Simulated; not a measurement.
# TlS, r2SCAN: a self-consistent calculation at fixed positions

Program: an electronic-structure code (development build), plane waves with its own PAW datasets. The system is an isolated atom, molecule or cluster in a periodic box.

## Input

Lengths are in Å, energies in eV and positions fractional. Keys for the starting density, mixing and convergence are left out.

```yaml
crystal:
  lattice:
    - [10.204121, 0.0, 0.0]
    - [0.0, 12.548993, 0.0]
    - [0.0, 0.0, 11.341465]
  atoms:
    - { symbol: Tl, position: [0.351496, 0.273527, 0.669989] }
    - { symbol: S, position: [0.312621, 0.325556, 0.480376] }
kpoints:
  mp_grid: { grid: [1, 1, 1], shift: [0.0, 0.0, 0.0] }
magnetization:
  spin_polarized: false
scf:
  occupations: { method: fermi_dirac }
  lower_state_search: "off"
hamiltonian:
  pseudopotentials: { kind: paw }
  xc: r2scan
basis:
  ecutwfc: 500
```

## Result

- Free energy: -12362.1110 eV per cell, -6181.0555 eV per atom (its zero depends on the PAW datasets)
- Energy extrapolated to zero smearing: -12362.0025 eV per cell
- Valence electrons: 19
- k-points at the start of the run: 1
- Spin: not polarised

Electrons near each atom are the smooth valence density's integral over a sphere (radii in Å: Tl 1.40, S 1.32). The spheres may overlap, only waves up to 11 Å⁻¹ are summed, and the values aren't ionic charges.

| Atom | Electrons |
|---|---|
| Tl 1 | 11.29 |
| S 2 | 5.17 |

Long-wave Fourier components of the smooth valence density, as its integral over the cell times exp(-iG·r), in electrons:

| h k l | d, Å | Re | Im |
|---|---|---|---|
| 0 1 0 | 12.549 | -4.53 | -17.4 |
| 0 0 1 | 11.341 | -11.7 | 9.81 |
| 1 0 0 | 10.204 | -9.35 | -15.0 |
| 0 1 1 | 8.414 | 12.8 | 9.30 |
| 0 1 -1 | 8.414 | -6.01 | 11.7 |
| 1 1 0 | 7.917 | -11.7 | 12.3 |
| 1 -1 0 | 7.917 | 15.6 | -4.97 |
| 1 0 1 | 7.586 | 12.7 | 3.76 |
| 1 0 -1 | 7.586 | -2.07 | 15.1 |
| 1 1 1 | 6.492 | 0.73 | -14.0 |
| 1 1 -1 | 6.492 | 13.4 | -1.27 |
| 1 -1 1 | 6.492 | -5.26 | 9.86 |
| 1 -1 -1 | 6.492 | -14.3 | -5.80 |
| 0 2 0 | 6.274 | -13.4 | 7.28 |

This state isn't known to be the ground state.
